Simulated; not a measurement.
# O4Cl2Cd2Tl2, PBE: a self-consistent calculation at fixed positions

Program: an electronic-structure code (development build), plane waves with its own PAW datasets. The cell is a known structure type with other elements put in, then strained and with its atoms displaced. It was generated, and needn't be a real material.

## Input

Lengths are in Å, energies in eV and positions fractional. Keys for the starting density, mixing and convergence are left out.

```yaml
crystal:
  lattice:
    - [7.614113, -0.007756, 0.034733]
    - [-0.004232, 4.176807, -0.012519]
    - [-1.188083, -0.016717, 5.962051]
  atoms:
    - { symbol: O, position: [0.887365, 0.144553, 0.48376] }
    - { symbol: O, position: [0.135486, 0.723264, 0.524536] }
    - { symbol: O, position: [0.423674, 0.281501, 0.532278] }
    - { symbol: O, position: [0.605908, 0.762581, 0.439885] }
    - { symbol: Cl, position: [0.827, 0.726503, 0.021166] }
    - { symbol: Cl, position: [0.169412, 0.180116, 0.943921] }
    - { symbol: Cd, position: [0.928303, 0.737544, 0.68816] }
    - { symbol: Cd, position: [0.089209, 0.297118, 0.332114] }
    - { symbol: Tl, position: [0.596276, 0.254519, 0.352071] }
    - { symbol: Tl, position: [0.375054, 0.804068, 0.693357] }
kpoints:
  mp_grid: { grid: [3, 4, 3], shift: [0.5, 0.0, 0.5] }
magnetization:
  spin_polarized: false
scf:
  occupations: { method: cold, width: 0.028 }
  lower_state_search: "off"
hamiltonian:
  pseudopotentials: { kind: paw }
  xc: pbe
basis:
  ecutwfc: 420
```

## Result

- Free energy: -43819.7296 eV per cell, -4381.9730 eV per atom (its zero depends on the PAW datasets)
- Energy extrapolated to zero smearing: -43819.7292 eV per cell
- Valence electrons: 104
- k-points at the start of the run: 19
- Spin: not polarised

Electrons near each atom are the smooth valence density's integral over a sphere (radii in Å: O 0.95, Cl 1.28, Cd 1.40, Tl 1.40). The spheres may overlap, only waves up to 11 Å⁻¹ are summed, and the values aren't ionic charges.

| Atom | Electrons |
|---|---|
| O 1 | 5.62 |
| O 2 | 5.74 |
| O 3 | 5.68 |
| O 4 | 5.55 |
| Cl 5 | 6.24 |
| Cl 6 | 6.20 |
| Cd 7 | 18.98 |
| Cd 8 | 18.79 |
| Tl 9 | 11.64 |
| Tl 10 | 11.35 |

Long-wave Fourier components of the smooth valence density, as its integral over the cell times exp(-iG·r), in electrons:

| h k l | d, Å | Re | Im |
|---|---|---|---|
| 1 0 0 | 7.474 | 19.4 | -2.88 |
| 0 0 1 | 5.967 | -36.2 | 3.04 |
| 1 0 -1 | 5.169 | -0.92 | -2.04 |
| 1 0 1 | 4.282 | 1.25 | 3.65 |
| 0 1 0 | 4.177 | -0.03 | 1.70 |
| 2 0 0 | 3.737 | 18.1 | -2.03 |
| 1 -1 0 | 3.651 | 6.96 | -2.45 |
| 1 1 0 | 3.641 | -14.0 | 4.17 |
| 2 0 -1 | 3.480 | 18.3 | 4.14 |
| 0 1 -1 | 3.432 | 36.4 | -1.84 |
| 0 1 1 | 3.412 | -33.8 | 8.34 |
| 1 1 -1 | 3.254 | 4.99 | -9.59 |
| 1 -1 -1 | 3.244 | -12.1 | -2.00 |
| 1 -1 1 | 2.999 | 23.9 | -4.80 |

This state isn't known to be the ground state.
